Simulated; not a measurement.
# Si6Nb5, a composed functional: a self-consistent calculation at fixed positions

Program: an electronic-structure code (development build), plane waves with its own PAW datasets. The cell is a known structure type with other elements put in, at an estimated volume. It was generated, and needn't be a real material.

## Input

Lengths are in Å, energies in eV and positions fractional. Keys for the starting density, mixing and convergence are left out.

```yaml
crystal:
  lattice:
    - [0.0, 3.503959, 0.0]
    - [12.616932, -1.75198, 0.0]
    - [0.0, 0.0, -3.672542]
  atoms:
    - { symbol: Si, position: [0.0832, 0.1664, 0.5] }
    - { symbol: Si, position: [0.9168, 0.8336, 0.5] }
    - { symbol: Nb, position: [0.0, 0.0, 0.0] }
    - { symbol: Si, position: [0.2734, 0.5468, 0.0] }
    - { symbol: Si, position: [0.7266, 0.4532, 0.0] }
    - { symbol: Nb, position: [0.38554, 0.77108, 0.0] }
    - { symbol: Nb, position: [0.61446, 0.22892, 0.0] }
    - { symbol: Nb, position: [0.19434, 0.38868, 0.5] }
    - { symbol: Nb, position: [0.80566, 0.61132, 0.5] }
    - { symbol: Si, position: [0.4603, 0.9206, 0.5] }
    - { symbol: Si, position: [0.5397, 0.0794, 0.5] }
kpoints:
  mp_grid: { grid: [5, 2, 5], shift: [0.5, 0.5, 0.0] }
magnetization:
  spin_polarized: false
scf:
  occupations: { method: cold, width: 0.0602 }
  lower_state_search: "off"
hamiltonian:
  pseudopotentials: { kind: paw }
  xc: { exchange: r2scan, correlation: pbesol }
basis:
  ecutwfc: 500
```

## Result

- Free energy: -26700.9712 eV per cell, -2427.3610 eV per atom (its zero depends on the PAW datasets)
- Energy extrapolated to zero smearing: -26700.9720 eV per cell
- Valence electrons: 89
- k-points at the start of the run: 15
- Spin: not polarised

Electrons near each atom are the smooth valence density's integral over a sphere (radii in Å: Si 1.40, Nb 1.40). The spheres may overlap, only waves up to 11 Å⁻¹ are summed, and the values aren't ionic charges.

| Atom | Electrons |
|---|---|
| Si 1 | 4.39 |
| Si 2 | 4.39 |
| Nb 3 | 11.52 |
| Si 4 | 4.31 |
| Si 5 | 4.31 |
| Nb 6 | 11.44 |
| Nb 7 | 11.44 |
| Nb 8 | 11.38 |
| Nb 9 | 11.38 |
| Si 10 | 4.80 |
| Si 11 | 4.80 |

Long-wave Fourier components of the smooth valence density, as its integral over the cell times exp(-iG·r), in electrons:

| h k l | d, Å | Re | Im |
|---|---|---|---|
| 0 1 0 | 12.617 | -0.18 | 0.00 |
| 0 2 0 | 6.309 | -1.21 | 0.00 |
| 0 3 0 | 4.206 | 4.52 | 0.00 |
| 0 0 1 | 3.672 | 4.71 | 0.00 |
| 0 1 1 | 3.526 | 14.6 | 0.00 |
| 0 1 -1 | 3.526 | 14.6 | 0.00 |
| 1 0 0 | 3.471 | 0.59 | 0.00 |
| 1 -1 0 | 3.471 | 0.59 | 0.00 |
| 1 1 0 | 3.235 | 1.91 | 0.00 |
| 1 -2 0 | 3.235 | 1.91 | 0.00 |
| 0 2 1 | 3.174 | -7.22 | 0.00 |
| 0 2 -1 | 3.174 | -7.22 | 0.00 |
| 0 4 0 | 3.154 | 4.64 | 0.00 |
| 1 2 0 | 2.878 | 27.1 | 0.00 |

This state isn't known to be the ground state.
